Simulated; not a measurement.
# Yb8N7, PBE: a self-consistent calculation at fixed positions

Program: an electronic-structure code (development build), plane waves with its own PAW datasets. The cell is a crystal's, with a point defect. It was generated, and needn't be a real material.

## Input

Lengths are in Å, energies in eV and positions fractional. Keys for the starting density, mixing and convergence are left out.

```yaml
crystal:
  lattice:
    - [-4.823665, -0.064791, 0.023067]
    - [-2.381642, 4.690174, 7.121714]
    - [2.488157, 4.621828, -2.292836]
  atoms:
    - { symbol: Yb, position: [0.994735, 0.993642, 0.996185] }
    - { symbol: Yb, position: [0.48947, 0.498327, 0.499206] }
    - { symbol: Yb, position: [0.746845, 0.764201, 0.252232] }
    - { symbol: Yb, position: [0.604632, 0.112124, 0.377387] }
    - { symbol: Yb, position: [0.231799, 0.2364, 0.734969] }
    - { symbol: Yb, position: [0.853663, 0.38029, 0.122992] }
    - { symbol: Yb, position: [0.106507, 0.631179, 0.850473] }
    - { symbol: Yb, position: [0.389431, 0.869534, 0.614523] }
    - { symbol: "N", position: [0.397098, 0.363968, 0.125961] }
    - { symbol: "N", position: [0.249316, 0.761847, 0.249448] }
    - { symbol: "N", position: [0.858367, 0.883469, 0.628171] }
    - { symbol: "N", position: [0.500706, 0.001771, 0.998708] }
    - { symbol: "N", position: [0.104366, 0.131913, 0.354678] }
    - { symbol: "N", position: [0.73266, 0.258951, 0.74026] }
    - { symbol: "N", position: [0.656078, 0.616681, 0.860347] }
kpoints:
  mp_grid: { grid: [4, 2, 4], shift: [0.5, 0.5, 0.0] }
magnetization:
  spin_polarized: false
scf:
  occupations: { method: fermi_dirac }
  lower_state_search: "off"
hamiltonian:
  pseudopotentials: { kind: paw }
  xc: pbe
basis:
  ecutwfc: 420
```

## Result

- Free energy: -113063.6094 eV per cell, -7537.5740 eV per atom (its zero depends on the PAW datasets)
- Energy extrapolated to zero smearing: -113063.1250 eV per cell
- Valence electrons: 227
- k-points at the start of the run: 16
- Spin: not polarised

Electrons near each atom are the smooth valence density's integral over a sphere (radii in Å: Yb 1.40, N 1.02). The spheres may overlap, only waves up to 11 Å⁻¹ are summed, and the values aren't ionic charges.

| Atom | Electrons |
|---|---|
| Yb 1 | 22.43 |
| Yb 2 | 22.35 |
| Yb 3 | 22.35 |
| Yb 4 | 22.42 |
| Yb 5 | 22.33 |
| Yb 6 | 22.34 |
| Yb 7 | 22.29 |
| Yb 8 | 22.42 |
| N 9 | 4.80 |
| N 10 | 4.90 |
| N 11 | 4.98 |
| N 12 | 4.91 |
| N 13 | 4.88 |
| N 14 | 4.85 |
| N 15 | 4.89 |

Long-wave Fourier components of the smooth valence density, as its integral over the cell times exp(-iG·r), in electrons:

| h k l | d, Å | Re | Im |
|---|---|---|---|
| 0 1 0 | 8.469 | 9.79 | 2.86 |
| 0 0 1 | 5.084 | -1.13 | 1.74 |
| 0 1 1 | 4.620 | -4.60 | -3.39 |
| 1 0 -1 | 4.324 | 8.26 | 0.32 |
| 0 2 0 | 4.234 | -2.20 | 3.34 |
| 1 1 0 | 4.227 | -0.20 | 0.07 |
| 1 1 -1 | 4.206 | 0.11 | -0.29 |
| 0 1 -1 | 4.137 | -2.75 | 2.32 |
| 1 0 0 | 4.128 | -5.86 | 3.99 |
| 1 -1 -1 | 3.574 | -2.61 | -7.23 |
| 1 2 0 | 3.511 | -15.7 | 1.10 |
| 0 2 1 | 3.473 | 13.6 | -0.46 |
| 1 2 -1 | 3.381 | 4.23 | 1.14 |
| 1 -1 0 | 3.346 | 4.07 | -2.43 |

This state isn't known to be the ground state.
